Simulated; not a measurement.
# Sn6Gd2, PBE: a self-consistent calculation at fixed positions

Program: an electronic-structure code (development build), plane waves with its own PAW datasets. The cell matches entry 1523859 of the Crystallography Open Database, at 1.044 times its volume per atom.

## Input

Lengths are in Å, energies in eV and positions fractional. Keys for the starting density, mixing and convergence are left out.

```yaml
crystal:
  lattice:
    - [4.7381415, 0.0, 4.7381415]
    - [0.0, 4.7381415, 0.0]
    - [4.7381415, 0.0, -4.7381415]
  atoms:
    - { symbol: Sn, position: [0.25, 0.5, 0.75], spin: 0.0 }
    - { symbol: Sn, position: [0.75, 0.5, 0.25], spin: 0.0 }
    - { symbol: Sn, position: [0.0, 0.0, 0.5], spin: 0.0 }
    - { symbol: Sn, position: [0.5, 0.0, 0.0], spin: 0.0 }
    - { symbol: Sn, position: [0.25, 0.5, 0.25], spin: 0.0 }
    - { symbol: Sn, position: [0.75, 0.5, 0.75], spin: 0.0 }
    - { symbol: Gd, position: [0.0, 0.0, 0.0], spin: 7.0 }
    - { symbol: Gd, position: [0.5, 0.0, 0.5], spin: 7.0 }
kpoints:
  mp_grid: { grid: [3, 4, 3], shift: [0.0, 0.0, 0.0] }
magnetization:
  spin_polarized: true
scf:
  occupations: { method: fermi_dirac, width: 0.0718 }
hamiltonian:
  pseudopotentials: { kind: paw }
  xc: pbe
basis:
  ecutwfc: 420
```

## Result

- Free energy: -54813.7178 eV per cell, -6851.7147 eV per atom (its zero depends on the PAW datasets)
- Energy extrapolated to zero smearing: -54813.6705 eV per cell
- Valence electrons: 120
- k-points at the start of the run: 9
- Spin: collinear
- Total spin moment of the cell: about 13.5 μB

Electrons near each atom are the smooth valence density's integral over a sphere (radii in Å: Sn 1.40, Gd 1.40). The spheres may overlap, only waves up to 11 Å⁻¹ are summed, and the values aren't ionic charges. The spin moments are the program's own, from other spheres that don't overlap.

| Atom | Electrons | Spin moment, μB |
|---|---|---|
| Sn 1 | 12.21 | -0.04 |
| Sn 2 | 12.21 | -0.04 |
| Sn 3 | 12.21 | -0.04 |
| Sn 4 | 12.21 | -0.04 |
| Sn 5 | 12.21 | -0.04 |
| Sn 6 | 12.21 | -0.04 |
| Gd 7 | 15.72 | 6.86 |
| Gd 8 | 15.72 | 6.86 |

Long-wave Fourier components of the smooth valence density, as its integral over the cell times exp(-iG·r), in electrons:

| h k l | d, Å | Re | Im |
|---|---|---|---|
| 0 1 0 | 4.738 | 6.03 | 0.00 |
| 1 0 1 | 4.738 | 6.02 | 0.00 |
| 1 0 -1 | 4.738 | 6.02 | 0.00 |
| 0 0 2 | 3.350 | 4.76 | 0.00 |
| 1 1 1 | 3.350 | 4.78 | 0.00 |
| 1 1 -1 | 3.350 | 4.78 | 0.00 |
| 1 -1 1 | 3.350 | 4.78 | 0.00 |
| 1 -1 -1 | 3.350 | 4.78 | 0.00 |
| 2 0 0 | 3.350 | 4.76 | 0.00 |
| 0 1 2 | 2.736 | 63.9 | 0.00 |
| 0 1 -2 | 2.736 | 63.9 | 0.00 |
| 2 1 0 | 2.736 | 63.9 | 0.00 |
| 2 -1 0 | 2.736 | 63.9 | 0.00 |
| 0 2 0 | 2.369 | 54.8 | 0.00 |

This state isn't known to be the ground state.
